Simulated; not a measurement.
# K2Al2F8Ag2InLa, r2SCAN: a self-consistent calculation at fixed positions

Program: an electronic-structure code (development build), plane waves with its own PAW datasets. The cell is a stack of two films. It was generated, and needn't be a real material.

## Input

Lengths are in Å, energies in eV and positions fractional. Keys for the starting density, mixing and convergence are left out.

```yaml
crystal:
  lattice:
    - [5.107249, -0.146207, -0.046129]
    - [-0.146207, 5.110661, -0.129516]
    - [-0.092791, -0.260528, 10.61683]
  atoms:
    - { symbol: K, position: [0.548204, 0.669088, 0.380327] }
    - { symbol: K, position: [0.04891, 0.207988, 0.390858] }
    - { symbol: Al, position: [0.560663, 0.195201, 0.086053] }
    - { symbol: Al, position: [0.05467, 0.6712, 0.088077] }
    - { symbol: F, position: [0.855643, 0.974178, 0.083004] }
    - { symbol: F, position: [0.78704, 0.472252, 0.09231] }
    - { symbol: F, position: [0.251866, 0.41352, 0.094228] }
    - { symbol: F, position: [0.34406, 0.908127, 0.091226] }
    - { symbol: F, position: [0.553719, 0.176437, 0.256852] }
    - { symbol: F, position: [0.069738, 0.665713, 0.516388] }
    - { symbol: F, position: [0.553268, 0.201808, 0.52243] }
    - { symbol: F, position: [0.043069, 0.71037, 0.239884] }
    - { symbol: Ag, position: [0.350792, 0.550634, 0.887846] }
    - { symbol: Ag, position: [0.870772, 0.035427, 0.866472] }
    - { symbol: In, position: [0.406597, 0.05014, 0.709074] }
    - { symbol: La, position: [0.90175, 0.554799, 0.69841] }
kpoints:
  mp_grid: { grid: [4, 4, 2], shift: [0.5, 0.0, 0.0] }
magnetization:
  spin_polarized: false
scf:
  occupations: { method: fermi_dirac, width: 0.069 }
  lower_state_search: "off"
hamiltonian:
  pseudopotentials: { kind: paw }
  xc: r2scan
basis:
  ecutwfc: 500
```

## Result

- Free energy: -37743.4173 eV per cell, -2358.9636 eV per atom (its zero depends on the PAW datasets)
- Energy extrapolated to zero smearing: -37743.4054 eV per cell
- Valence electrons: 142
- k-points at the start of the run: 16
- Spin: not polarised

Electrons near each atom are the smooth valence density's integral over a sphere (radii in Å: K 1.40, Al 1.40, F 0.96, Ag 1.40, In 1.40, La 1.40). The spheres may overlap, only waves up to 11 Å⁻¹ are summed, and the values aren't ionic charges.

| Atom | Electrons |
|---|---|
| K 1 | 7.80 |
| K 2 | 7.81 |
| Al 3 | 3.58 |
| Al 4 | 5.52 |
| F 5 | 6.81 |
| F 6 | 6.90 |
| F 7 | 6.85 |
| F 8 | 6.84 |
| F 9 | 6.78 |
| F 10 | 6.74 |
| F 11 | 6.69 |
| F 12 | 6.86 |
| Ag 13 | 18.07 |
| Ag 14 | 18.07 |
| In 15 | 11.39 |
| La 16 | 8.18 |

Long-wave Fourier components of the smooth valence density, as its integral over the cell times exp(-iG·r), in electrons:

| h k l | d, Å | Re | Im |
|---|---|---|---|
| 0 0 1 | 10.605 | 21.3 | 6.39 |
| 0 0 2 | 5.303 | -0.56 | 7.44 |
| 1 0 0 | 5.100 | 0.52 | -3.67 |
| 0 1 0 | 5.099 | 1.69 | 0.06 |
| 0 1 -1 | 4.689 | -0.22 | -1.69 |
| 1 0 -1 | 4.633 | 1.38 | 0.21 |
| 1 0 1 | 4.561 | 4.25 | -3.23 |
| 0 1 1 | 4.508 | 1.38 | 8.86 |
| 0 1 -2 | 3.772 | -8.45 | 1.50 |
| 1 -1 0 | 3.715 | -6.84 | 6.12 |
| 1 0 -2 | 3.713 | 2.51 | -2.14 |
| 1 0 2 | 3.640 | 1.47 | -1.84 |
| 0 1 2 | 3.586 | -9.03 | -0.44 |
| 0 0 3 | 3.535 | -16.9 | -7.04 |

This state isn't known to be the ground state.
